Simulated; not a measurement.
# Li8Br4Cl4, r2SCAN: a self-consistent calculation at fixed positions

Program: an electronic-structure code (development build), plane waves with its own PAW datasets. The cell is a known structure type with other elements put in, at an estimated volume. It was generated, and needn't be a real material.

## Input

Lengths are in Å, energies in eV and positions fractional. Keys for the starting density, mixing and convergence are left out.

```yaml
crystal:
  lattice:
    - [6.692023, 0.0, 0.0]
    - [0.0, 7.791412, 0.0]
    - [0.0, -1.0e-05, 7.180222]
  atoms:
    - { symbol: Li, position: [0.37857, 0.35009, 0.04479] }
    - { symbol: Li, position: [0.18766, 0.10327, 0.60473] }
    - { symbol: Li, position: [0.12143, 0.64992, 0.5448] }
    - { symbol: Li, position: [0.31234, 0.89673, 0.10473] }
    - { symbol: Li, position: [0.87857, 0.14992, 0.95521] }
    - { symbol: Li, position: [0.68766, 0.39673, 0.39527] }
    - { symbol: Li, position: [0.62143, 0.85008, 0.45521] }
    - { symbol: Li, position: [0.81234, 0.60327, 0.89527] }
    - { symbol: Br, position: [0.21346, 0.62605, 0.90368] }
    - { symbol: Br, position: [0.28654, 0.37395, 0.40368] }
    - { symbol: Br, position: [0.71346, 0.87395, 0.09632] }
    - { symbol: Br, position: [0.78654, 0.12605, 0.59632] }
    - { symbol: Cl, position: [0.21708, 0.12225, 0.92598] }
    - { symbol: Cl, position: [0.28292, 0.87775, 0.42598] }
    - { symbol: Cl, position: [0.71708, 0.37775, 0.07402] }
    - { symbol: Cl, position: [0.78292, 0.62225, 0.57403] }
kpoints:
  mp_grid: { grid: [3, 3, 3], shift: [0.0, 0.5, 0.0] }
magnetization:
  spin_polarized: false
scf:
  occupations: { method: fermi_dirac }
  lower_state_search: "off"
hamiltonian:
  pseudopotentials: { kind: paw }
  xc: r2scan
basis:
  ecutwfc: 500
```

## Result

- Free energy: -17176.4029 eV per cell, -1073.5252 eV per atom (its zero depends on the PAW datasets)
- Energy extrapolated to zero smearing: -17176.4029 eV per cell
- Valence electrons: 80
- k-points at the start of the run: 8
- Spin: not polarised

Electrons near each atom are the smooth valence density's integral over a sphere (radii in Å: Li 1.40, Br 1.40, Cl 1.28). The spheres may overlap, only waves up to 11 Å⁻¹ are summed, and the values aren't ionic charges.

| Atom | Electrons |
|---|---|
| Li 1 | 2.86 |
| Li 2 | 2.79 |
| Li 3 | 2.86 |
| Li 4 | 2.79 |
| Li 5 | 2.86 |
| Li 6 | 2.79 |
| Li 7 | 2.86 |
| Li 8 | 2.79 |
| Br 9 | 6.14 |
| Br 10 | 6.14 |
| Br 11 | 6.14 |
| Br 12 | 6.14 |
| Cl 13 | 6.32 |
| Cl 14 | 6.32 |
| Cl 15 | 6.32 |
| Cl 16 | 6.32 |

Long-wave Fourier components of the smooth valence density, as its integral over the cell times exp(-iG·r), in electrons:

| h k l | d, Å | Re | Im |
|---|---|---|---|
| 0 1 1 | 5.280 | 0.00 | -4.29 |
| 0 1 -1 | 5.280 | 0.00 | -4.29 |
| 1 1 0 | 5.077 | 0.00 | -4.30 |
| 1 -1 0 | 5.077 | 0.00 | -4.30 |
| 1 0 1 | 4.896 | 0.00 | 8.59 |
| 1 0 -1 | 4.896 | 0.00 | -8.59 |
| 1 1 1 | 4.145 | 1.63 | -0.47 |
| 1 1 -1 | 4.145 | 1.63 | 0.47 |
| 1 -1 1 | 4.145 | 1.63 | 0.47 |
| 1 -1 -1 | 4.145 | 1.63 | -0.47 |
| 0 2 0 | 3.896 | 0.12 | 0.00 |
| 0 0 2 | 3.590 | 24.7 | 0.00 |
| 0 2 1 | 3.424 | 22.4 | 0.00 |
| 0 2 -1 | 3.424 | -22.4 | 0.00 |

This state isn't known to be the ground state.
